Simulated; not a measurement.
# Au6Cd2, HSE06: a self-consistent calculation at fixed positions

Program: an electronic-structure code (development build), plane waves with its own PAW datasets. The cell is a known structure type with other elements put in, at an estimated volume. It was generated, and needn't be a real material.

## Input

Lengths are in Å, energies in eV and positions fractional. Keys for the starting density, mixing and convergence are left out.

```yaml
crystal:
  lattice:
    - [0.0, 0.0, 6.644525]
    - [5.350171, -3.788545, 3.322263]
    - [5.350171, 3.788545, -3.322263]
  atoms:
    - { symbol: Au, position: [0.5, 0.0, 0.5] }
    - { symbol: Au, position: [0.0, 0.0, 0.5] }
    - { symbol: Au, position: [0.5, 0.5, 0.0] }
    - { symbol: Au, position: [0.0, 0.5, 0.0] }
    - { symbol: Cd, position: [0.5, 0.0, 0.0] }
    - { symbol: Au, position: [0.5, 0.5, 0.5] }
    - { symbol: Au, position: [0.0, 0.5, 0.5] }
    - { symbol: Cd, position: [0.0, 0.0, 0.0] }
kpoints:
  mp_grid: { grid: [2, 2, 2], shift: [0, 0, 0] }
magnetization:
  spin_polarized: false
scf:
  occupations: { method: gaussian, width: 0.2659 }
hamiltonian:
  pseudopotentials: { kind: paw }
  xc: hse06
basis:
  ecutwfc: 420
```

## Result

The hybrid ran on the mesh above. Its free energy and density were then corrected to a 4×3×3 mesh, by adding the change that a PBE run showed between the two meshes.

- Free energy: -95421.2109 eV per cell, -11927.6514 eV per atom (its zero depends on the PAW datasets)
- Valence electrons: 154
- k-points at the start of the run: 5
- Spin: not polarised

Electrons near each atom are the smooth valence density's integral over a sphere (radii in Å: Au 1.40, Cd 1.40). The spheres may overlap, only waves up to 11 Å⁻¹ are summed, and the values aren't ionic charges.

| Atom | Electrons |
|---|---|
| Au 1 | 17.53 |
| Au 2 | 17.53 |
| Au 3 | 17.53 |
| Au 4 | 17.53 |
| Cd 5 | 18.43 |
| Au 6 | 17.50 |
| Au 7 | 17.50 |
| Cd 8 | 18.43 |

Long-wave Fourier components of the smooth valence density, as its integral over the cell times exp(-iG·r), in electrons:

| h k l | d, Å | Re | Im |
|---|---|---|---|
| 0 0 1 | 6.184 | 2.07 | 0.00 |
| 0 1 0 | 6.184 | 2.07 | 0.00 |
| 0 1 1 | 5.350 | 2.08 | 0.00 |
| 0 1 -1 | 3.788 | 2.75 | 0.00 |
| 2 1 -1 | 3.322 | 3.02 | 0.00 |
| 0 1 2 | 3.227 | 3.21 | 0.00 |
| 0 2 1 | 3.227 | 3.21 | 0.00 |
| 0 0 2 | 3.092 | 99.7 | 0.00 |
| 0 2 0 | 3.092 | 99.7 | 0.00 |
| 2 0 -1 | 2.927 | 3.39 | 0.00 |
| 2 1 0 | 2.927 | 3.39 | 0.00 |
| 2 1 -2 | 2.927 | 3.39 | 0.00 |
| 2 2 -1 | 2.927 | 3.39 | 0.00 |
| 2 0 -2 | 2.822 | 92.3 | 0.00 |

This state isn't known to be the ground state.
